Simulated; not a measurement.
# K4Ni2O4, r2SCAN: a self-consistent calculation at fixed positions

Program: an electronic-structure code (development build), plane waves with its own PAW datasets. The cell is strained, with displaced atoms. It was generated, and needn't be a real material.

## Input

Lengths are in Å, energies in eV and positions fractional. Keys for the starting density, mixing and convergence are left out.

```yaml
crystal:
  lattice:
    - [0.064006, 8.046561, -0.084824]
    - [3.886529, 0.032003, -0.0213]
    - [1.993856, 2.096517, -6.397761]
  atoms:
    - { symbol: K, position: [0.331778, 0.671038, 0.678717] }
    - { symbol: K, position: [0.829205, 0.687069, 0.680641] }
    - { symbol: K, position: [0.169995, 0.351591, 0.316938] }
    - { symbol: K, position: [0.669594, 0.373627, 0.313547] }
    - { symbol: Ni, position: [0.987016, 0.995923, 0.002996] }
    - { symbol: Ni, position: [0.508759, 0.007219, 0.000799] }
    - { symbol: O, position: [0.447473, 0.864305, 0.264049] }
    - { symbol: O, position: [0.933334, 0.866977, 0.258139] }
    - { symbol: O, position: [0.084075, 0.154538, 0.730002] }
    - { symbol: O, position: [0.55616, 0.129231, 0.753162] }
kpoints:
  mp_grid: { grid: [3, 5, 3], shift: [0.5, 0.0, 0.0] }
magnetization:
  spin_polarized: false
scf:
  occupations: { method: gaussian, width: 0.2487 }
  lower_state_search: "off"
hamiltonian:
  pseudopotentials: { kind: paw }
  xc: r2scan
basis:
  ecutwfc: 500
```

## Result

- Free energy: -20135.3617 eV per cell, -2013.5362 eV per atom (its zero depends on the PAW datasets)
- Energy extrapolated to zero smearing: -20135.1054 eV per cell
- Valence electrons: 96
- k-points at the start of the run: 23
- Spin: not polarised

Electrons near each atom are the smooth valence density's integral over a sphere (radii in Å: K 1.40, Ni 1.38, O 0.95). The spheres may overlap, only waves up to 11 Å⁻¹ are summed, and the values aren't ionic charges.

| Atom | Electrons |
|---|---|
| K 1 | 7.87 |
| K 2 | 7.85 |
| K 3 | 7.85 |
| K 4 | 7.88 |
| Ni 5 | 18.73 |
| Ni 6 | 19.18 |
| O 7 | 5.68 |
| O 8 | 5.72 |
| O 9 | 5.62 |
| O 10 | 5.77 |

Long-wave Fourier components of the smooth valence density, as its integral over the cell times exp(-iG·r), in electrons:

| h k l | d, Å | Re | Im |
|---|---|---|---|
| 1 0 0 | 7.624 | -0.78 | 1.92 |
| 0 0 1 | 6.365 | 19.5 | -0.61 |
| 1 0 1 | 5.901 | 0.88 | 2.40 |
| 1 0 -1 | 4.262 | -1.79 | 3.20 |
| 2 0 1 | 3.859 | 30.2 | -0.80 |
| 2 0 0 | 3.812 | 30.5 | -0.02 |
| 0 1 1 | 3.728 | 31.4 | 0.36 |
| 0 1 0 | 3.706 | 29.6 | 1.13 |
| 1 1 1 | 3.497 | -0.51 | 2.57 |
| 1 -1 0 | 3.445 | 1.54 | 1.45 |
| 1 0 2 | 3.341 | 0.16 | 0.17 |
| 1 1 0 | 3.231 | -1.97 | 2.38 |
| 1 -1 -1 | 3.218 | -0.94 | 0.88 |
| 0 0 2 | 3.182 | -4.86 | -0.79 |

This state isn't known to be the ground state.
